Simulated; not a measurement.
# S8Lu4Cd4, a composed functional: a self-consistent calculation at fixed positions

Program: an electronic-structure code (development build), plane waves with its own PAW datasets. The cell is a known structure type with other elements put in, then strained and with its atoms displaced. It was generated, and needn't be a real material.

## Input

Lengths are in Å, energies in eV and positions fractional. Keys for the starting density, mixing and convergence are left out.

```yaml
crystal:
  lattice:
    - [7.322175, 0.084083, -0.066148]
    - [0.048141, 4.006342, -0.023233]
    - [-0.126504, -0.077603, 13.793595]
  atoms:
    - { symbol: S, position: [0.412566, 0.278095, 0.261786] }
    - { symbol: S, position: [0.100283, 0.734489, 0.745556] }
    - { symbol: S, position: [0.910143, 0.239338, 0.239184] }
    - { symbol: S, position: [0.605585, 0.746557, 0.741253] }
    - { symbol: Lu, position: [0.138587, 0.756515, 0.356554] }
    - { symbol: Lu, position: [0.367623, 0.255744, 0.854644] }
    - { symbol: Lu, position: [0.642149, 0.789038, 0.142876] }
    - { symbol: Lu, position: [0.874917, 0.255904, 0.645789] }
    - { symbol: S, position: [0.250957, 0.757309, 0.029659] }
    - { symbol: S, position: [0.266088, 0.270224, 0.526713] }
    - { symbol: S, position: [0.716196, 0.736452, 0.47769] }
    - { symbol: S, position: [0.744355, 0.256343, 0.970437] }
    - { symbol: Cd, position: [0.129208, 0.242467, 0.110735] }
    - { symbol: Cd, position: [0.391307, 0.723248, 0.603458] }
    - { symbol: Cd, position: [0.6155, 0.262901, 0.387668] }
    - { symbol: Cd, position: [0.898391, 0.762557, 0.887692] }
kpoints:
  mp_grid: { grid: [3, 5, 2], shift: [0.5, 0.0, 0.5] }
magnetization:
  spin_polarized: false
scf:
  occupations: { method: fermi_dirac }
  lower_state_search: "off"
hamiltonian:
  pseudopotentials: { kind: paw }
  xc: { exchange: pbe, correlation: lyp }
basis:
  ecutwfc: 420
```

## Result

- Free energy: -99126.8016 eV per cell, -6195.4251 eV per atom (its zero depends on the PAW datasets)
- Energy extrapolated to zero smearing: -99126.6124 eV per cell
- Valence electrons: 228
- k-points at the start of the run: 15
- Spin: not polarised

Electrons near each atom are the smooth valence density's integral over a sphere (radii in Å: S 1.32, Lu 1.40, Cd 1.40). The spheres may overlap, only waves up to 11 Å⁻¹ are summed, and the values aren't ionic charges.

| Atom | Electrons |
|---|---|
| S 1 | 5.41 |
| S 2 | 5.34 |
| S 3 | 5.34 |
| S 4 | 5.33 |
| Lu 5 | 22.60 |
| Lu 6 | 22.58 |
| Lu 7 | 22.59 |
| Lu 8 | 22.60 |
| S 9 | 5.33 |
| S 10 | 5.39 |
| S 11 | 5.35 |
| S 12 | 5.28 |
| Cd 13 | 18.85 |
| Cd 14 | 18.90 |
| Cd 15 | 18.95 |
| Cd 16 | 18.75 |

Long-wave Fourier components of the smooth valence density, as its integral over the cell times exp(-iG·r), in electrons:

| h k l | d, Å | Re | Im |
|---|---|---|---|
| 0 0 1 | 13.791 | -1.00 | -0.06 |
| 1 0 0 | 7.320 | -1.27 | -2.06 |
| 0 0 2 | 6.896 | -8.98 | -0.58 |
| 1 0 -1 | 6.514 | 7.83 | -1.97 |
| 1 0 1 | 6.418 | 7.04 | 2.40 |
| 1 0 -2 | 5.065 | -15.9 | -0.73 |
| 1 0 2 | 4.975 | 9.16 | -2.68 |
| 0 0 3 | 4.597 | -1.13 | -0.51 |
| 0 1 0 | 4.005 | 0.49 | -0.69 |
| 1 0 -3 | 3.925 | 24.0 | 0.37 |
| 1 0 3 | 3.862 | 24.3 | 0.76 |
| 0 1 -1 | 3.858 | -0.96 | 4.81 |
| 0 1 1 | 3.835 | 16.7 | -7.16 |
| 2 0 0 | 3.660 | -9.23 | -1.65 |

This state isn't known to be the ground state.
